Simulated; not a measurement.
# TlCs2F5SbBi, PBE: a self-consistent calculation at fixed positions

Program: an electronic-structure code (development build), plane waves with its own PAW datasets. The cell is a crystal's, with a point defect. It was generated, and needn't be a real material.

## Input

Lengths are in Å, energies in eV and positions fractional. Keys for the starting density, mixing and convergence are left out.

```yaml
crystal:
  lattice:
    - [0.0487, 4.941838, 4.939301]
    - [4.868763, 0.067287, 4.920714]
    - [4.918083, 4.972571, 0.017967]
  atoms:
    - { symbol: Tl, position: [0.528541, 0.481574, 0.494517] }
    - { symbol: Cs, position: [0.251909, 0.259506, 0.243284] }
    - { symbol: Cs, position: [0.741367, 0.737974, 0.763934] }
    - { symbol: F, position: [0.775605, 0.23912, 0.216] }
    - { symbol: F, position: [0.224548, 0.779851, 0.227731] }
    - { symbol: F, position: [0.229755, 0.769985, 0.76353] }
    - { symbol: F, position: [0.761225, 0.233181, 0.763438] }
    - { symbol: F, position: [0.242564, 0.216266, 0.776729] }
    - { symbol: Sb, position: [0.777192, 0.769128, 0.220997] }
    - { symbol: Bi, position: [0.990431, 0.005767, 0.007988] }
kpoints:
  mp_grid: { grid: [3, 3, 3], shift: [0.0, 0.0, 0.5] }
magnetization:
  spin_polarized: false
scf:
  occupations: { method: fermi_dirac }
  lower_state_search: "off"
hamiltonian:
  pseudopotentials: { kind: paw }
  xc: pbe
total_charge: 1
basis:
  ecutwfc: 420
```

## Result

- Free energy: -45714.4712 eV per cell, -4571.4471 eV per atom (its zero depends on the PAW datasets)
- Energy extrapolated to zero smearing: -45714.4057 eV per cell
- Valence electrons: 95
- k-points at the start of the run: 14
- Spin: not polarised

Electrons near each atom are the smooth valence density's integral over a sphere (radii in Å: Tl 1.40, Cs 1.40, F 0.96, Sb 1.40, Bi 1.40). The spheres may overlap, only waves up to 11 Å⁻¹ are summed, and the values aren't ionic charges.

| Atom | Electrons |
|---|---|
| Tl 1 | 11.13 |
| Cs 2 | 6.66 |
| Cs 3 | 6.67 |
| F 4 | 6.67 |
| F 5 | 6.64 |
| F 6 | 6.63 |
| F 7 | 6.64 |
| F 8 | 6.61 |
| Sb 9 | 13.55 |
| Bi 10 | 12.97 |

Long-wave Fourier components of the smooth valence density, as its integral over the cell times exp(-iG·r), in electrons:

| h k l | d, Å | Re | Im |
|---|---|---|---|
| 1 1 1 | 5.715 | 6.29 | 6.11 |
| 0 0 1 | 5.687 | 9.11 | -6.69 |
| 1 0 0 | 5.639 | 7.05 | 8.38 |
| 0 1 0 | 5.611 | 6.78 | 4.40 |
| 1 0 1 | 4.923 | 28.2 | -2.22 |
| 1 1 0 | 4.921 | 17.8 | 0.59 |
| 0 1 1 | 4.868 | 28.2 | 1.09 |
| 1 1 2 | 3.497 | 17.4 | -2.11 |
| 2 1 1 | 3.493 | 9.26 | 0.03 |
| 0 1 -1 | 3.467 | 9.78 | 1.48 |
| 1 0 -1 | 3.461 | 9.60 | 2.97 |
| 1 2 1 | 3.461 | 9.32 | 0.79 |
| 1 -1 0 | 3.427 | 16.7 | -3.89 |
| 2 1 2 | 2.988 | -0.44 | 4.16 |

This state isn't known to be the ground state.
